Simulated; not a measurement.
# Ce2MnN3, r2SCAN +U: a self-consistent calculation at fixed positions

Program: an electronic-structure code (development build), plane waves with its own PAW datasets. The cell is strained, with displaced atoms. It was generated, and needn't be a real material.

## Input

Lengths are in Å, energies in eV and positions fractional. Keys for the starting density, mixing and convergence are left out.

```yaml
crystal:
  lattice:
    - [-0.044002, 3.534831, 0.00244]
    - [3.767602, -0.047904, -0.015511]
    - [1.887569, 1.739051, -6.637649]
  atoms:
    - { symbol: Ce, position: [0.352111, 0.352891, 0.297697], spin: -1.0 }
    - { symbol: Ce, position: [0.652525, 0.646661, 0.715806], spin: 1.0 }
    - { symbol: Mn, position: [0.998606, 0.997556, 0.999892], spin: -4.5 }
    - { symbol: "N", position: [0.009408, 0.495634, 0.001262] }
    - { symbol: "N", position: [0.175475, 0.162388, 0.66699] }
    - { symbol: "N", position: [0.838831, 0.834099, 0.326917] }
kpoints:
  mp_grid: { grid: [5, 5, 3], shift: [0.0, 0.0, 0.5] }
magnetization:
  spin_polarized: true
scf:
  occupations: { method: cold, width: 0.0372 }
hamiltonian:
  pseudopotentials: { kind: paw }
  xc: r2scan
  hubbard:
    projectors: all-electron-ortho-atomic
    sites:
      - { species: Ce, l: f, u_eff: 6.59 }
      - { species: Mn, l: d, u_eff: 2.42 }
    double_counting: amf
basis:
  ecutwfc: 500
```

## Result

- Free energy: -18250.7973 eV per cell, -3041.7995 eV per atom (its zero depends on the PAW datasets)
- Energy extrapolated to zero smearing: -18250.7973 eV per cell
- Valence electrons: 54
- k-points at the start of the run: 38
- Spin: collinear
- Total spin moment of the cell: about 0.0 μB

Electrons near each atom are the smooth valence density's integral over a sphere (radii in Å: Ce 1.40, Mn 1.40, N 1.02). The spheres may overlap, only waves up to 11 Å⁻¹ are summed, and the values aren't ionic charges. The spin moments are the program's own, from other spheres that don't overlap.

| Atom | Electrons | Spin moment, μB |
|---|---|---|
| Ce 1 | 9.42 | -0.93 |
| Ce 2 | 9.41 | 0.94 |
| Mn 3 | 14.98 | 0.00 |
| N 4 | 5.01 | 0.00 |
| N 5 | 4.81 | -0.01 |
| N 6 | 4.80 | 0.01 |

Long-wave Fourier components of the smooth valence density, as its integral over the cell times exp(-iG·r), in electrons:

| h k l | d, Å | Re | Im |
|---|---|---|---|
| 0 0 1 | 6.631 | 8.86 | 0.08 |
| 0 1 1 | 3.631 | 3.91 | 0.54 |
| 0 1 0 | 3.616 | 4.16 | 0.09 |
| 1 0 0 | 3.416 | 12.0 | -0.21 |
| 1 0 1 | 3.414 | 11.8 | 0.15 |
| 0 0 2 | 3.316 | 1.12 | 0.61 |
| 0 1 2 | 2.878 | 7.75 | -0.88 |
| 0 1 -1 | 2.856 | 7.74 | 0.43 |
| 1 0 -1 | 2.762 | 14.0 | 0.53 |
| 1 0 2 | 2.759 | 13.7 | -0.82 |
| 1 -1 0 | 2.610 | 19.6 | -0.26 |
| 1 1 1 | 2.546 | 18.9 | -0.10 |
| 1 -1 -1 | 2.434 | 1.61 | 0.32 |
| 1 -1 1 | 2.424 | 2.12 | 0.38 |

This state isn't known to be the ground state. An open f shell has many self-consistent states, and a run often ends in a higher one.
